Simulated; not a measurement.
# Cr5Os2, r2SCAN: a self-consistent calculation at fixed positions

Program: an electronic-structure code (development build), plane waves with its own PAW datasets. The cell is a crystal's, with a point defect. It was generated, and needn't be a real material.

## Input

Lengths are in Å, energies in eV and positions fractional. Keys for the starting density, mixing and convergence are left out.

```yaml
crystal:
  lattice:
    - [4.689829, -0.086972, -0.095749]
    - [-0.086972, 4.645467, 0.045744]
    - [-0.095749, 0.045744, 4.798744]
  atoms:
    - { symbol: Cr, position: [0.25754, 0.993319, 0.504917] }
    - { symbol: Cr, position: [0.523214, 0.737774, 0.00328] }
    - { symbol: Cr, position: [0.748228, 0.99896, 0.497624] }
    - { symbol: Cr, position: [0.487412, 0.237293, 0.988666] }
    - { symbol: Cr, position: [0.000673, 0.498067, 0.735246] }
    - { symbol: Os, position: [0.993043, 0.98022, 0.992476] }
    - { symbol: Os, position: [0.503391, 0.498638, 0.514215] }
kpoints:
  mp_grid: { grid: [4, 4, 4], shift: [0.5, 0.5, 0.5] }
magnetization:
  spin_polarized: false
scf:
  occupations: { method: fermi_dirac }
  lower_state_search: "off"
hamiltonian:
  pseudopotentials: { kind: paw }
  xc: r2scan
basis:
  ecutwfc: 500
```

## Result

- Free energy: -39703.8553 eV per cell, -5671.9793 eV per atom (its zero depends on the PAW datasets)
- Energy extrapolated to zero smearing: -39703.7248 eV per cell
- Valence electrons: 102
- k-points at the start of the run: 32
- Spin: not polarised

Electrons near each atom are the smooth valence density's integral over a sphere (radii in Å: Cr 1.40, Os 1.40). The spheres may overlap, only waves up to 11 Å⁻¹ are summed, and the values aren't ionic charges.

| Atom | Electrons |
|---|---|
| Cr 1 | 13.71 |
| Cr 2 | 13.78 |
| Cr 3 | 13.75 |
| Cr 4 | 13.72 |
| Cr 5 | 13.43 |
| Os 6 | 14.94 |
| Os 7 | 15.01 |

Long-wave Fourier components of the smooth valence density, as its integral over the cell times exp(-iG·r), in electrons:

| h k l | d, Å | Re | Im |
|---|---|---|---|
| 0 0 1 | 4.795 | -1.08 | 14.2 |
| 1 0 0 | 4.685 | -12.2 | 1.56 |
| 0 1 0 | 4.643 | 11.5 | 1.86 |
| 1 0 -1 | 3.420 | -0.62 | -8.16 |
| 0 1 1 | 3.366 | 1.88 | -9.25 |
| 1 -1 0 | 3.360 | 11.3 | -1.15 |
| 0 1 -1 | 3.305 | -0.16 | 10.9 |
| 1 0 1 | 3.286 | 0.26 | 9.73 |
| 1 1 0 | 3.239 | 7.04 | 1.33 |
| 1 -1 -1 | 2.807 | 2.47 | 7.02 |
| 1 1 -1 | 2.703 | -0.67 | 8.83 |
| 1 -1 1 | 2.699 | 4.64 | -8.08 |
| 1 1 1 | 2.666 | -1.44 | -6.07 |
| 0 0 2 | 2.398 | 37.1 | -1.49 |

This state isn't known to be the ground state.
